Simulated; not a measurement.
# Pd2SmFe2O5Rb3Cl2, PBE: a self-consistent calculation at fixed positions

Program: an electronic-structure code (development build), plane waves with its own PAW datasets. The cell is a stack of two films. It was generated, and needn't be a real material.

## Input

Lengths are in Å, energies in eV and positions fractional. Keys for the starting density, mixing and convergence are left out.

```yaml
crystal:
  lattice:
    - [3.940026, -0.025278, -0.020616]
    - [0.025278, -4.118037, 0.063541]
    - [-0.09639, -0.297091, 19.013597]
  atoms:
    - { symbol: Pd, position: [0.950733, 0.320053, 0.199498] }
    - { symbol: Pd, position: [0.433541, 0.827603, 0.199036] }
    - { symbol: Sm, position: [0.43754, 0.300792, 0.065945] }
    - { symbol: Fe, position: [0.951675, 0.531396, 0.337292] }
    - { symbol: Fe, position: [0.444831, 0.054847, 0.818109] }
    - { symbol: O, position: [0.439283, 0.549291, 0.803042] }
    - { symbol: O, position: [0.937243, 0.022141, 0.809582] }
    - { symbol: O, position: [0.937351, 0.046236, 0.353445] }
    - { symbol: O, position: [0.431807, 0.5461, 0.352587] }
    - { symbol: Rb, position: [0.918836, 0.542824, 0.727983] }
    - { symbol: Rb, position: [0.447756, 0.031892, 0.439653] }
    - { symbol: Cl, position: [0.930332, 0.55386, 0.510288] }
    - { symbol: Cl, position: [0.452384, 0.01815, 0.646791] }
    - { symbol: Rb, position: [0.938959, 0.546439, 0.92007] }
    - { symbol: O, position: [0.444142, 0.021708, 0.923145] }
kpoints:
  mp_grid: { grid: [5, 5, 1], shift: [0.5, 0.5, 0.5] }
magnetization:
  spin_polarized: false
scf:
  occupations: { method: fermi_dirac }
  lower_state_search: "off"
hamiltonian:
  pseudopotentials: { kind: paw }
  xc: pbe
basis:
  ecutwfc: 420
```

## Result

- Free energy: -45940.4963 eV per cell, -3062.6998 eV per atom (its zero depends on the PAW datasets)
- Energy extrapolated to zero smearing: -45939.7414 eV per cell
- Valence electrons: 155
- k-points at the start of the run: 13
- Spin: not polarised

Electrons near each atom are the smooth valence density's integral over a sphere (radii in Å: Pd 1.40, Sm 1.40, Fe 1.40, O 0.95, Rb 1.40, Cl 1.28). The spheres may overlap, only waves up to 11 Å⁻¹ are summed, and the values aren't ionic charges.

| Atom | Electrons |
|---|---|
| Pd 1 | 17.04 |
| Pd 2 | 16.99 |
| Sm 3 | 13.59 |
| Fe 4 | 15.53 |
| Fe 5 | 15.73 |
| O 6 | 5.52 |
| O 7 | 5.54 |
| O 8 | 5.45 |
| O 9 | 5.48 |
| Rb 10 | 7.63 |
| Rb 11 | 7.57 |
| Cl 12 | 6.09 |
| Cl 13 | 6.07 |
| Rb 14 | 7.52 |
| O 15 | 5.49 |

Long-wave Fourier components of the smooth valence density, as its integral over the cell times exp(-iG·r), in electrons:

| h k l | d, Å | Re | Im |
|---|---|---|---|
| 0 0 1 | 19.006 | 13.2 | -19.1 |
| 0 0 2 | 9.503 | -36.2 | 20.6 |
| 0 0 3 | 6.335 | -20.4 | -5.74 |
| 0 0 4 | 4.752 | -8.23 | -1.79 |
| 0 1 0 | 4.116 | -3.14 | -9.40 |
| 0 1 1 | 4.049 | 4.73 | 6.45 |
| 0 1 -1 | 3.997 | 7.22 | -30.4 |
| 1 0 0 | 3.940 | -9.47 | -4.29 |
| 1 0 -1 | 3.866 | -18.6 | 6.86 |
| 1 0 1 | 3.849 | -15.6 | -21.6 |
| 0 1 2 | 3.821 | -7.88 | -4.09 |
| 0 0 5 | 3.801 | 24.4 | 7.13 |
| 0 1 -2 | 3.735 | 5.62 | -7.10 |
| 1 0 -2 | 3.653 | -4.10 | -9.64 |

This state isn't known to be the ground state.
